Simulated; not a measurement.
# F6MgPd, PBE: a self-consistent calculation at fixed positions

Program: an electronic-structure code (development build), plane waves with its own PAW datasets. The cell is strained, with displaced atoms. It was generated, and needn't be a real material.

## Input

Lengths are in Å, energies in eV and positions fractional. Keys for the starting density, mixing and convergence are left out.

```yaml
crystal:
  lattice:
    - [2.382884, 4.201879, -0.121731]
    - [-2.348397, 4.181968, -0.114758]
    - [-0.017787, -2.91781, 4.434978]
  atoms:
    - { symbol: F, position: [0.200668, 0.636224, 0.777063] }
    - { symbol: F, position: [0.905233, 0.268007, 0.805129] }
    - { symbol: F, position: [0.633488, 0.878947, 0.755508] }
    - { symbol: F, position: [0.742749, 0.355156, 0.241694] }
    - { symbol: F, position: [0.101423, 0.76666, 0.229513] }
    - { symbol: F, position: [0.414479, 0.076125, 0.201696] }
    - { symbol: Mg, position: [0.498648, 0.479736, 0.506877] }
    - { symbol: Pd, position: [0.009558, 0.970027, 0.989114] }
kpoints:
  mp_grid: { grid: [5, 5, 4], shift: [0.0, 0.5, 0.5] }
magnetization:
  spin_polarized: false
scf:
  occupations: { method: fermi_dirac, width: 0.0115 }
  lower_state_search: "off"
hamiltonian:
  pseudopotentials: { kind: paw }
  xc: pbe
basis:
  ecutwfc: 420
```

## Result

- Free energy: -13742.4902 eV per cell, -1717.8113 eV per atom (its zero depends on the PAW datasets)
- Energy extrapolated to zero smearing: -13742.4902 eV per cell
- Valence electrons: 70
- k-points at the start of the run: 50
- Spin: not polarised

Electrons near each atom are the smooth valence density's integral over a sphere (radii in Å: F 0.96, Mg 1.40, Pd 1.40). The spheres may overlap, only waves up to 11 Å⁻¹ are summed, and the values aren't ionic charges.

| Atom | Electrons |
|---|---|
| F 1 | 7.16 |
| F 2 | 6.79 |
| F 3 | 6.86 |
| F 4 | 6.78 |
| F 5 | 6.86 |
| F 6 | 6.77 |
| Mg 7 | 9.94 |
| Pd 8 | 20.44 |

Long-wave Fourier components of the smooth valence density, as its integral over the cell times exp(-iG·r), in electrons:

| h k l | d, Å | Re | Im |
|---|---|---|---|
| 0 0 1 | 4.351 | 12.3 | 1.05 |
| 1 1 -1 | 4.054 | 5.95 | 2.38 |
| 1 0 0 | 3.907 | 7.69 | 0.75 |
| 0 1 0 | 3.888 | 7.35 | 2.56 |
| 1 0 -1 | 3.541 | 23.3 | -4.84 |
| 0 1 -1 | 3.515 | 24.8 | 3.48 |
| 1 1 0 | 3.437 | 22.4 | 3.35 |
| 1 1 -2 | 2.647 | 12.3 | -3.73 |
| 1 0 1 | 2.525 | 15.0 | 1.58 |
| 0 1 1 | 2.523 | 12.9 | 0.07 |
| 2 1 -1 | 2.413 | 5.49 | 0.79 |
| 1 2 -1 | 2.395 | 1.42 | 5.04 |
| 1 -1 0 | 2.366 | -0.41 | -4.01 |
| 1 0 -2 | 2.238 | 2.89 | -7.29 |

This state isn't known to be the ground state.
